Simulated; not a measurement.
# O12Ni2Mo2Sr4, PBE: a self-consistent calculation at fixed positions

Program: an electronic-structure code (development build), plane waves with its own PAW datasets. The cell is a slab in vacuum. It was generated, and needn't be a real material.

## Input

Lengths are in Å, energies in eV and positions fractional. Keys for the starting density, mixing and convergence are left out.

```yaml
crystal:
  lattice:
    - [5.635214, 0.0, 0.0]
    - [0.380107, -5.700711, 0.0]
    - [0.0, 0.0, 23.08898098]
  atoms:
    - { symbol: O, position: [0.38374, 0.38148, 0.37408136] }
    - { symbol: O, position: [0.904472, 0.893448, 0.54495639] }
    - { symbol: O, position: [0.88288, 0.88189, 0.36814098] }
    - { symbol: O, position: [0.407898, 0.386803, 0.54058402] }
    - { symbol: Ni, position: [0.896774, 0.884777, 0.45658903], spin: 2.0 }
    - { symbol: Ni, position: [0.418074, 0.385745, 0.6297261], spin: 2.0 }
    - { symbol: Mo, position: [0.398326, 0.38416, 0.45640584], spin: 2.0 }
    - { symbol: Mo, position: [0.918594, 0.88732, 0.63081153], spin: 2.0 }
    - { symbol: Sr, position: [0.388195, 0.878039, 0.37017786] }
    - { symbol: Sr, position: [0.903587, 0.387884, 0.54253698] }
    - { symbol: Sr, position: [0.879966, 0.384044, 0.37135206] }
    - { symbol: Sr, position: [0.401388, 0.887115, 0.54390889] }
    - { symbol: O, position: [0.660999, 0.604598, 0.45487011] }
    - { symbol: O, position: [0.181831, 0.11113, 0.63185902] }
    - { symbol: O, position: [0.178563, 0.646592, 0.45847098] }
    - { symbol: O, position: [0.69721, 0.161019, 0.62739466] }
    - { symbol: O, position: [0.122349, 0.162887, 0.45647928] }
    - { symbol: O, position: [0.646283, 0.671049, 0.63041125] }
    - { symbol: O, position: [0.61376, 0.107541, 0.45751144] }
    - { symbol: O, position: [0.133979, 0.623713, 0.62643028] }
kpoints:
  mp_grid: { grid: [3, 3, 1], shift: [0.0, 0.0, 0.0] }
magnetization:
  spin_polarized: true
scf:
  occupations: { method: fermi_dirac }
hamiltonian:
  pseudopotentials: { kind: paw }
  xc: pbe
efield:
  axis: 3
  dipole_correction: true
basis:
  ecutwfc: 420
```

## Result

- Free energy: -42586.2007 eV per cell, -2129.3100 eV per atom (its zero depends on the PAW datasets)
- Energy extrapolated to zero smearing: -42586.1767 eV per cell
- Valence electrons: 176
- k-points at the start of the run: 5
- Spin: collinear
- Total spin moment of the cell: about 4.0 μB

Electrons near each atom are the smooth valence density's integral over a sphere (radii in Å: O 0.95, Ni 1.38, Mo 1.40, Sr 1.40). The spheres may overlap, only waves up to 11 Å⁻¹ are summed, and the values aren't ionic charges. The spin moments are the program's own, from other spheres that don't overlap.

| Atom | Electrons | Spin moment, μB |
|---|---|---|
| O 1 | 5.67 | 0.01 |
| O 2 | 5.65 | 0.01 |
| O 3 | 5.52 | 0.09 |
| O 4 | 5.68 | 0.08 |
| Ni 5 | 17.73 | 1.47 |
| Ni 6 | 17.42 | 1.50 |
| Mo 7 | 13.54 | 0.02 |
| Mo 8 | 13.07 | 0.03 |
| Sr 9 | 7.95 | 0.00 |
| Sr 10 | 8.00 | 0.00 |
| Sr 11 | 7.98 | 0.00 |
| Sr 12 | 7.99 | 0.00 |
| O 13 | 5.67 | 0.05 |
| O 14 | 5.58 | 0.07 |
| O 15 | 5.73 | 0.05 |
| O 16 | 5.65 | 0.07 |
| O 17 | 5.65 | 0.07 |
| O 18 | 5.57 | 0.07 |
| O 19 | 5.71 | 0.05 |
| O 20 | 5.67 | 0.05 |

Long-wave Fourier components of the smooth valence density, as its integral over the cell times exp(-iG·r), in electrons:

| h k l | d, Å | Re | Im |
|---|---|---|---|
| 0 0 1 | 23.089 | -144 | 11.1 |
| 0 0 2 | 11.544 | 68.1 | -11.3 |
| 0 0 3 | 7.696 | 6.42 | -2.69 |
| 0 0 4 | 5.772 | -41.0 | 24.3 |
| 0 1 0 | 5.701 | 0.21 | 0.10 |
| 1 0 0 | 5.623 | -0.51 | 1.02 |
| 0 1 1 | 5.535 | 2.33 | -3.56 |
| 0 1 -1 | 5.535 | -3.94 | 2.26 |
| 1 0 1 | 5.463 | 2.18 | -4.68 |
| 1 0 -1 | 5.463 | -3.05 | 2.04 |
| 0 1 2 | 5.112 | -2.18 | 6.46 |
| 0 1 -2 | 5.112 | 6.95 | -2.35 |
| 1 0 2 | 5.055 | -1.13 | 7.10 |
| 1 0 -2 | 5.055 | 6.65 | -2.95 |

This state isn't known to be the ground state.
